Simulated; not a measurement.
# TaB2, PBE: a self-consistent calculation at fixed positions

Program: an electronic-structure code (development build), plane waves with its own PAW datasets. The cell is strained, with displaced atoms. It was generated, and needn't be a real material.

## Input

Lengths are in Å, energies in eV and positions fractional. Keys for the starting density, mixing and convergence are left out.

```yaml
crystal:
  lattice:
    - [3.09275, 0.050975, 0.032544]
    - [-1.502229, 2.604418, 0.013298]
    - [0.034671, 0.036375, 3.232957]
  atoms:
    - { symbol: Ta, position: [0.001494, 0.006066, 0.991002] }
    - { symbol: B, position: [0.374442, 0.721934, 0.521356] }
    - { symbol: B, position: [0.682276, 0.352152, 0.49702] }
kpoints:
  mp_grid: { grid: [7, 7, 6], shift: [0.5, 0.0, 0.5] }
magnetization:
  spin_polarized: false
scf:
  occupations: { method: methfessel_paxton, width: 0.1505 }
  lower_state_search: "off"
hamiltonian:
  pseudopotentials: { kind: paw }
  xc: pbe
basis:
  ecutwfc: 420
```

## Result

- Free energy: -10245.7667 eV per cell, -3415.2556 eV per atom (its zero depends on the PAW datasets)
- Energy extrapolated to zero smearing: -10245.7668 eV per cell
- Valence electrons: 19
- k-points at the start of the run: 147
- Spin: not polarised

Electrons near each atom are the smooth valence density's integral over a sphere (radii in Å: Ta 1.40, B 1.15). The spheres may overlap, only waves up to 11 Å⁻¹ are summed, and the values aren't ionic charges.

| Atom | Electrons |
|---|---|
| Ta 1 | 11.79 |
| B 2 | 3.61 |
| B 3 | 3.60 |

Long-wave Fourier components of the smooth valence density, as the integral over the cell of the density times exp(-iG·r), in electrons:

| h k l | d, Å | Re | Im |
|---|---|---|---|
| 0 0 1 | 3.232 | 4.06 | 0.61 |
| 1 0 0 | 2.704 | 4.39 | 0.22 |
| 0 1 0 | 2.628 | 4.66 | 0.02 |
| 1 -1 0 | 2.627 | 4.30 | 0.09 |
| 1 0 1 | 2.104 | 4.69 | -0.03 |
| 0 1 1 | 2.061 | 4.00 | -0.04 |
| 1 -1 1 | 2.045 | 4.14 | 0.31 |
| 1 0 -1 | 2.044 | 4.20 | -0.32 |
| 1 -1 -1 | 2.032 | 4.25 | -0.01 |
| 0 1 -1 | 2.018 | 3.96 | -0.42 |
| 0 0 2 | 1.616 | 2.27 | 0.16 |
| 1 1 0 | 1.546 | 1.86 | -0.18 |
| 2 -1 0 | 1.546 | 1.92 | 0.00 |
| 1 -2 0 | 1.503 | 1.62 | 0.14 |

This state isn't known to be the ground state.
